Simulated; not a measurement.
# O4Na4Cu4, PBE +U: a self-consistent calculation at fixed positions

Program: an electronic-structure code (development build), plane waves with its own PAW datasets. The cell is strained, with displaced atoms. It was generated, and needn't be a real material. It carries a charge of +2 e.

## Input

Lengths are in Å, energies in eV and positions fractional. Keys for the starting density, mixing and convergence are left out.

```yaml
crystal:
  lattice:
    - [-0.040054, 0.120811, 4.544882]
    - [4.83312, -4.492468, 2.119671]
    - [4.671476, 4.29077, -2.195748]
  atoms:
    - { symbol: O, position: [0.747124, 0.186849, 0.182369] }
    - { symbol: O, position: [0.066932, 0.187456, 0.819594] }
    - { symbol: O, position: [0.764058, 0.830807, 0.8344] }
    - { symbol: O, position: [0.430209, 0.821696, 0.175847] }
    - { symbol: Na, position: [0.263808, 0.171334, 0.184194] }
    - { symbol: Na, position: [0.556607, 0.183315, 0.814072] }
    - { symbol: Na, position: [0.259601, 0.812868, 0.830361] }
    - { symbol: Na, position: [0.931807, 0.824348, 0.186342] }
    - { symbol: Cu, position: [0.899644, 0.207292, 0.492809], spin: 1.0 }
    - { symbol: Cu, position: [0.877331, 0.496484, 0.793126], spin: 1.0 }
    - { symbol: Cu, position: [0.594272, 0.799596, 0.503306], spin: 1.0 }
    - { symbol: Cu, position: [0.590922, 0.50096, 0.206239], spin: 1.0 }
kpoints:
  mp_grid: { grid: [4, 3, 3], shift: [0.5, 0.0, 0.0] }
magnetization:
  spin_polarized: true
scf:
  occupations: { method: fermi_dirac, width: 0.0187 }
hamiltonian:
  pseudopotentials: { kind: paw }
  xc: pbe
  hubbard:
    projectors: all-electron-ortho-atomic
    sites: [{ species: Cu, l: d, u: 2.98, j: 0.69 }]
total_charge: 2
basis:
  ecutwfc: 420
```

## Result

- Free energy: -34722.6430 eV per cell, -2893.5536 eV per atom (its zero depends on the PAW datasets)
- Energy extrapolated to zero smearing: -34722.6384 eV per cell
- Valence electrons: 134
- k-points at the start of the run: 18
- Spin: collinear
- Total spin moment of the cell: about 2.0 μB

Electrons near each atom are the smooth valence density's integral over a sphere (radii in Å: O 0.95, Na 1.40, Cu 1.40). The spheres may overlap, only waves up to 11 Å⁻¹ are summed, and the values aren't ionic charges. The spin moments are the program's own, from other spheres that don't overlap.

| Atom | Electrons | Spin moment, μB |
|---|---|---|
| O 1 | 5.46 | 0.28 |
| O 2 | 5.46 | 0.31 |
| O 3 | 5.42 | 0.35 |
| O 4 | 5.46 | 0.28 |
| Na 5 | 8.44 | 0.00 |
| Na 6 | 8.42 | 0.00 |
| Na 7 | 8.47 | 0.00 |
| Na 8 | 8.45 | 0.00 |
| Cu 9 | 18.29 | 0.22 |
| Cu 10 | 18.11 | 0.17 |
| Cu 11 | 18.15 | 0.18 |
| Cu 12 | 18.14 | 0.18 |

Long-wave Fourier components of the smooth valence density, as the integral over the cell of the density times exp(-iG·r), in electrons:

| h k l | d, Å | Re | Im |
|---|---|---|---|
| 0 1 0 | 6.634 | -1.44 | -0.72 |
| 0 0 1 | 6.354 | -1.81 | -0.96 |
| 0 1 1 | 4.748 | -8.85 | 0.13 |
| 0 1 -1 | 4.444 | -8.75 | 2.17 |
| 1 0 0 | 4.131 | -3.27 | 35.7 |
| 1 0 -1 | 4.120 | 1.12 | -34.8 |
| 1 1 0 | 4.072 | 2.05 | -37.2 |
| 1 1 -1 | 3.961 | -1.16 | 36.7 |
| 0 2 0 | 3.317 | -24.6 | 2.16 |
| 0 0 2 | 3.177 | -24.5 | 1.79 |
| 1 -1 -1 | 3.170 | 0.00 | -6.19 |
| 1 -1 0 | 3.126 | 0.01 | 4.47 |
| 1 1 1 | 3.066 | 2.58 | -5.12 |
| 1 2 0 | 3.051 | -3.89 | -2.17 |

This state isn't known to be the ground state.
